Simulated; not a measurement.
# Pr2B2Rh6, a composed functional +U: a self-consistent calculation at fixed positions

Program: an electronic-structure code (development build), plane waves with its own PAW datasets. The cell is a slab in vacuum. It was generated, and needn't be a real material.

## Input

Lengths are in Å, energies in eV and positions fractional. Keys for the starting density, mixing and convergence are left out.

```yaml
crystal:
  lattice:
    - [3.950041, 0.0, 0.0]
    - [-0.200735, 4.171187, 0.0]
    - [0.0, 0.0, 15.492288]
  atoms:
    - { symbol: Pr, position: [0.021035, 0.016746, 0.066163], spin: 2.0 }
    - { symbol: Pr, position: [0.009077, 0.037305, 0.34224], spin: 2.0 }
    - { symbol: B, position: [0.511515, 0.498756, 0.201944] }
    - { symbol: B, position: [0.486549, 0.532598, 0.486198] }
    - { symbol: Rh, position: [0.477136, 0.483895, 0.060402], spin: 1.0 }
    - { symbol: Rh, position: [0.513273, 0.503624, 0.347429], spin: 1.0 }
    - { symbol: Rh, position: [0.978945, 0.547252, 0.201156], spin: 1.0 }
    - { symbol: Rh, position: [0.954938, 0.529031, 0.487759], spin: 1.0 }
    - { symbol: Rh, position: [0.468144, 0.002527, 0.215579], spin: 1.0 }
    - { symbol: Rh, position: [0.525476, 0.044406, 0.477907], spin: 1.0 }
kpoints:
  mp_grid: { grid: [5, 4, 1], shift: [0.0, 0.5, 0.0] }
magnetization:
  spin_polarized: true
scf:
  occupations: { method: gaussian, width: 0.022 }
hamiltonian:
  pseudopotentials: { kind: paw }
  xc: { exchange: { b88: 0.24, pbe: 0.76 }, correlation: lyp }
  hubbard:
    projectors: all-electron-ortho-atomic
    sites:
      - { species: Pr, l: f, u: 6.19, j: 0.87 }
      - { species: Rh, l: d, u: 3.93, j: 0.81 }
basis:
  ecutwfc: 420
```

## Result

- Free energy: -52594.1158 eV per cell, -5259.4116 eV per atom (its zero depends on the PAW datasets)
- Energy extrapolated to zero smearing: -52594.1157 eV per cell
- Valence electrons: 134
- k-points at the start of the run: 10
- Spin: collinear
- Total spin moment of the cell: about 5.4 μB

Electrons near each atom are the smooth valence density's integral over a sphere (radii in Å: Pr 1.40, B 1.15, Rh 1.40). The spheres may overlap, only waves up to 11 Å⁻¹ are summed, and the values aren't ionic charges. The spin moments are the program's own, from other spheres that don't overlap.

| Atom | Electrons | Spin moment, μB |
|---|---|---|
| Pr 1 | 10.52 | 1.96 |
| Pr 2 | 10.67 | 1.93 |
| B 3 | 3.50 | 0.00 |
| B 4 | 3.42 | -0.01 |
| Rh 5 | 16.47 | -0.03 |
| Rh 6 | 16.63 | 0.17 |
| Rh 7 | 16.86 | 0.02 |
| Rh 8 | 16.59 | 0.44 |
| Rh 9 | 16.74 | 0.03 |
| Rh 10 | 16.54 | 0.26 |

Long-wave Fourier components of the smooth valence density, as the integral over the cell of the density times exp(-iG·r), in electrons:

| h k l | d, Å | Re | Im |
|---|---|---|---|
| 0 0 1 | 15.492 | -16.1 | -74.2 |
| 0 0 2 | 7.746 | 13.0 | -4.14 |
| 0 0 3 | 5.164 | -19.2 | -15.6 |
| 0 1 0 | 4.171 | -14.3 | -1.03 |
| 0 1 1 | 4.028 | -0.14 | 7.13 |
| 0 1 -1 | 4.028 | -2.19 | -5.56 |
| 1 0 0 | 3.946 | -14.5 | 2.58 |
| 0 0 4 | 3.873 | 22.9 | 0.66 |
| 1 0 1 | 3.823 | 0.13 | 0.24 |
| 1 0 -1 | 3.823 | 1.62 | -17.0 |
| 0 1 2 | 3.673 | -2.86 | -2.71 |
| 0 1 -2 | 3.673 | -7.60 | -6.06 |
| 1 0 2 | 3.516 | -5.73 | -0.86 |
| 1 0 -2 | 3.516 | 1.30 | 8.39 |

A later search on this cell and these settings reached a lower state, so the state above isn't the ground state. An open f shell has many self-consistent states, and a run often ends in a higher one.
